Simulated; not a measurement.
# Sm3Pd3Tl3, a composed functional: a self-consistent calculation at fixed positions

Program: an electronic-structure code (development build), plane waves with its own PAW datasets. The cell is disordered. It was generated, and needn't be a real material.

## Input

Lengths are in Å, energies in eV and positions fractional. Keys for the starting density, mixing and convergence are left out.

```yaml
crystal:
  lattice:
    - [7.007168, -0.297942, 0.378932]
    - [-0.578436, 5.671827, 0.746008]
    - [0.564392, -0.161934, 5.448133]
  atoms:
    - { symbol: Sm, position: [0.369234, 0.103511, 0.65692] }
    - { symbol: Sm, position: [0.131684, 0.904107, 0.22407] }
    - { symbol: Sm, position: [0.903485, 0.36653, 0.202608] }
    - { symbol: Pd, position: [0.297102, 0.585415, 0.728167] }
    - { symbol: Tl, position: [0.736669, 0.051928, 0.853213] }
    - { symbol: Tl, position: [0.326488, 0.47417, 0.258874] }
    - { symbol: Tl, position: [0.615862, 0.474497, 0.874111] }
    - { symbol: Pd, position: [0.691855, 0.775106, 0.281615] }
    - { symbol: Pd, position: [0.964095, 0.732734, 0.752948] }
kpoints:
  mp_grid: { grid: [3, 3, 4], shift: [0.0, 0.0, 0.5] }
magnetization:
  spin_polarized: false
scf:
  occupations: { method: fermi_dirac, width: 0.0182 }
  lower_state_search: standard
hamiltonian:
  pseudopotentials: { kind: paw }
  xc: { exchange: r2scan, correlation: pbe }
basis:
  ecutwfc: 500
```

## Result

- Free energy: -80083.3170 eV per cell, -8898.1463 eV per atom (its zero depends on the PAW datasets)
- Energy extrapolated to zero smearing: -80083.3102 eV per cell
- Valence electrons: 141
- k-points at the start of the run: 18
- Spin: not polarised

Electrons near each atom are the smooth valence density's integral over a sphere (radii in Å: Sm 1.40, Pd 1.40, Tl 1.40). The spheres may overlap, only waves up to 11 Å⁻¹ are summed, and the values aren't ionic charges.

| Atom | Electrons |
|---|---|
| Sm 1 | 13.84 |
| Sm 2 | 13.82 |
| Sm 3 | 13.81 |
| Pd 4 | 17.42 |
| Tl 5 | 11.53 |
| Tl 6 | 11.59 |
| Tl 7 | 11.62 |
| Pd 8 | 17.24 |
| Pd 9 | 17.43 |

Long-wave Fourier components of the smooth valence density, as its integral over the cell times exp(-iG·r), in electrons:

| h k l | d, Å | Re | Im |
|---|---|---|---|
| 1 0 0 | 6.856 | 2.08 | -0.35 |
| 0 1 0 | 5.660 | -11.5 | 22.6 |
| 0 0 1 | 5.376 | 6.91 | 7.00 |
| 1 -1 0 | 4.732 | 8.21 | -4.58 |
| 1 0 1 | 4.635 | 13.8 | 5.69 |
| 0 1 1 | 4.139 | -6.74 | -4.81 |
| 1 1 0 | 4.072 | 3.04 | 17.3 |
| 1 0 -1 | 3.916 | -3.64 | 22.6 |
| 0 1 -1 | 3.695 | -2.89 | -2.48 |
| 1 -1 1 | 3.595 | 10.1 | -8.60 |
| 1 1 1 | 3.578 | -15.9 | 3.73 |
| 1 -1 -1 | 3.510 | -15.2 | 10.4 |
| 2 0 0 | 3.428 | -18.2 | 10.6 |
| 2 -1 0 | 3.152 | -16.3 | -10.7 |

This state isn't known to be the ground state.
